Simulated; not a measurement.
# Mg2Se6C2, PBE: a self-consistent calculation at fixed positions

Program: an electronic-structure code (development build), plane waves with its own PAW datasets. The cell is a known structure type with other elements put in, then strained and with its atoms displaced. It was generated, and needn't be a real material.

## Input

Lengths are in Å, energies in eV and positions fractional. Keys for the starting density, mixing and convergence are left out.

```yaml
crystal:
  lattice:
    - [6.101745, 0.004254, -0.06857]
    - [-3.047188, 5.368397, 0.007107]
    - [-0.074531, -3.613332, 6.686557]
  atoms:
    - { symbol: Mg, position: [0.133396, 0.307261, 0.495132] }
    - { symbol: Mg, position: [0.853664, 0.696441, 0.532516] }
    - { symbol: Se, position: [0.38251, 0.140104, 0.221146] }
    - { symbol: Se, position: [0.04237, 0.472038, 0.206505] }
    - { symbol: Se, position: [0.744436, 0.814727, 0.269411] }
    - { symbol: Se, position: [0.596071, 0.864688, 0.784057] }
    - { symbol: Se, position: [0.926794, 0.506137, 0.762169] }
    - { symbol: Se, position: [0.214989, 0.14612, 0.750936] }
    - { symbol: C, position: [0.457144, 0.849381, 0.307862] }
    - { symbol: C, position: [0.563454, 0.131504, 0.665555] }
kpoints:
  mp_grid: { grid: [4, 4, 3], shift: [0.0, 0.0, 0.0] }
magnetization:
  spin_polarized: false
scf:
  occupations: { method: fermi_dirac }
  lower_state_search: "off"
hamiltonian:
  pseudopotentials: { kind: paw }
  xc: pbe
basis:
  ecutwfc: 420
```

## Result

- Free energy: -37160.2240 eV per cell, -3716.0224 eV per atom (its zero depends on the PAW datasets)
- Energy extrapolated to zero smearing: -37160.1019 eV per cell
- Valence electrons: 124
- k-points at the start of the run: 26
- Spin: not polarised

Electrons near each atom are the smooth valence density's integral over a sphere (radii in Å: Mg 1.40, Se 1.40, C 1.06). The spheres may overlap, only waves up to 11 Å⁻¹ are summed, and the values aren't ionic charges.

| Atom | Electrons |
|---|---|
| Mg 1 | 9.01 |
| Mg 2 | 9.21 |
| Se 3 | 14.75 |
| Se 4 | 14.77 |
| Se 5 | 15.21 |
| Se 6 | 14.82 |
| Se 7 | 14.99 |
| Se 8 | 14.96 |
| C 9 | 3.40 |
| C 10 | 3.29 |

Long-wave Fourier components of the smooth valence density, as its integral over the cell times exp(-iG·r), in electrons:

| h k l | d, Å | Re | Im |
|---|---|---|---|
| 0 0 1 | 6.667 | -11.8 | 1.85 |
| 0 1 -1 | 5.200 | -0.57 | -3.78 |
| 1 -1 0 | 5.143 | 2.66 | 0.42 |
| 1 0 0 | 5.099 | 11.4 | 2.14 |
| 1 0 -1 | 4.736 | -5.06 | -5.94 |
| 0 1 0 | 4.712 | 2.55 | -0.13 |
| 1 -1 1 | 4.657 | -10.2 | -1.27 |
| 0 1 -2 | 3.678 | -0.71 | -7.02 |
| 1 -1 -1 | 3.664 | -12.2 | 1.35 |
| 1 0 1 | 3.596 | -9.41 | 0.25 |
| 0 0 2 | 3.333 | -54.0 | -3.65 |
| 1 0 -2 | 3.232 | 12.9 | 5.11 |
| 0 1 1 | 3.193 | 3.70 | 0.42 |
| 1 -1 2 | 3.172 | -2.69 | 6.63 |

This state isn't known to be the ground state.
